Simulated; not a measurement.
# In2P2, r2SCAN: a self-consistent calculation at fixed positions

Program: an electronic-structure code (development build), plane waves with its own PAW datasets. The cell is a known structure type with other elements put in, at an estimated volume. It was generated, and needn't be a real material.

## Input

Lengths are in Å, energies in eV and positions fractional. Keys for the starting density, mixing and convergence are left out.

```yaml
crystal:
  lattice:
    - [4.014217, 0.0, 0.0]
    - [2.007109, -5.385861, 0.0]
    - [0.0, 0.0, -4.137265]
  atoms:
    - { symbol: In, position: [0.3986, 0.2028, 0.75] }
    - { symbol: In, position: [0.6014, 0.7972, 0.25] }
    - { symbol: P, position: [0.1443, 0.7114, 0.75] }
    - { symbol: P, position: [0.8557, 0.2886, 0.25] }
kpoints:
  mp_grid: { grid: [5, 4, 4], shift: [0.5, 0.5, 0.5] }
magnetization:
  spin_polarized: false
scf:
  occupations: { method: fermi_dirac }
  lower_state_search: "off"
hamiltonian:
  pseudopotentials: { kind: paw }
  xc: r2scan
basis:
  ecutwfc: 500
```

## Result

- Free energy: -12740.7960 eV per cell, -3185.1990 eV per atom (its zero depends on the PAW datasets)
- Energy extrapolated to zero smearing: -12740.7625 eV per cell
- Valence electrons: 36
- k-points at the start of the run: 20
- Spin: not polarised

Electrons near each atom are the smooth valence density's integral over a sphere (radii in Å: In 1.40, P 1.39). The spheres may overlap, only waves up to 11 Å⁻¹ are summed, and the values aren't ionic charges.

| Atom | Electrons |
|---|---|
| In 1 | 11.34 |
| In 2 | 11.34 |
| P 3 | 4.21 |
| P 4 | 4.21 |

Long-wave Fourier components of the smooth valence density, as its integral over the cell times exp(-iG·r), in electrons:

| h k l | d, Å | Re | Im |
|---|---|---|---|
| 0 1 0 | 5.386 | 4.42 | 0.00 |
| 1 0 0 | 3.761 | -11.1 | 0.00 |
| 1 1 0 | 3.761 | -11.1 | 0.00 |
| 0 1 1 | 3.281 | 11.4 | 0.00 |
| 0 1 -1 | 3.281 | -11.4 | 0.00 |
| 1 0 1 | 2.783 | 10.6 | 0.00 |
| 1 0 -1 | 2.783 | -10.6 | 0.00 |
| 1 1 1 | 2.783 | -10.6 | 0.00 |
| 1 1 -1 | 2.783 | 10.6 | 0.00 |
| 0 2 0 | 2.693 | -13.6 | 0.00 |
| 1 2 0 | 2.676 | 2.16 | 0.00 |
| 1 -1 0 | 2.676 | 2.18 | 0.00 |
| 0 2 1 | 2.257 | 6.82 | 0.00 |
| 0 2 -1 | 2.257 | -6.82 | 0.00 |

This state isn't known to be the ground state.
